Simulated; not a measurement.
# Zn4Th, RPBE: a self-consistent calculation at fixed positions

Program: an electronic-structure code (development build), plane waves with its own PAW datasets. The cell matches entry 1527751 of the Crystallography Open Database, at 0.998 times its volume per atom.

## Input

Lengths are in Å, energies in eV and positions fractional. Keys for the starting density, mixing and convergence are left out.

```yaml
crystal:
  lattice:
    - [0.0, 4.256391, 0.0]
    - [4.256391, 0.0, 0.0]
    - [2.128196, 2.128196, -5.195595]
  atoms:
    - { symbol: Zn, position: [0.38, 0.38, 0.24] }
    - { symbol: Zn, position: [0.62, 0.62, 0.76] }
    - { symbol: Zn, position: [0.75, 0.25, 0.5] }
    - { symbol: Zn, position: [0.25, 0.75, 0.5] }
    - { symbol: Th, position: [0.0, 0.0, 0.0] }
kpoints:
  mp_grid: { grid: [5, 5, 4], shift: [0.0, 0.0, 0.5] }
magnetization:
  spin_polarized: false
scf:
  occupations: { method: fermi_dirac, width: 0.1412 }
  lower_state_search: "off"
hamiltonian:
  pseudopotentials: { kind: paw }
  xc: rpbe
basis:
  ecutwfc: 420
```

## Result

- Free energy: -26550.9711 eV per cell, -5310.1942 eV per atom (its zero depends on the PAW datasets)
- Energy extrapolated to zero smearing: -26550.8665 eV per cell
- Valence electrons: 60
- k-points at the start of the run: 30
- Spin: not polarised

Electrons near each atom are the smooth valence density's integral over a sphere (radii in Å: Zn 1.40, Th 1.40). The spheres may overlap, only waves up to 11 Å⁻¹ are summed, and the values aren't ionic charges.

| Atom | Electrons |
|---|---|
| Zn 1 | 11.55 |
| Zn 2 | 11.55 |
| Zn 3 | 11.41 |
| Zn 4 | 11.41 |
| Th 5 | 8.41 |

Long-wave Fourier components of the smooth valence density, as its integral over the cell times exp(-iG·r), in electrons:

| h k l | d, Å | Re | Im |
|---|---|---|---|
| 0 0 1 | 5.196 | -11.7 | 0.00 |
| 0 1 0 | 3.939 | -8.13 | 0.00 |
| 0 1 1 | 3.939 | -8.13 | 0.00 |
| 1 0 0 | 3.939 | -8.13 | 0.00 |
| 1 0 1 | 3.939 | -8.13 | 0.00 |
| 1 1 1 | 3.010 | 3.65 | 0.00 |
| 1 -1 0 | 3.010 | 3.65 | 0.00 |
| 0 1 2 | 2.687 | 13.0 | 0.00 |
| 0 1 -1 | 2.687 | 13.0 | 0.00 |
| 1 0 2 | 2.687 | 13.0 | 0.00 |
| 1 0 -1 | 2.687 | 13.0 | 0.00 |
| 1 1 0 | 2.604 | 19.1 | 0.00 |
| 1 -1 1 | 2.604 | 19.1 | 0.00 |
| 1 -1 -1 | 2.604 | 19.1 | 0.00 |

This state isn't known to be the ground state.
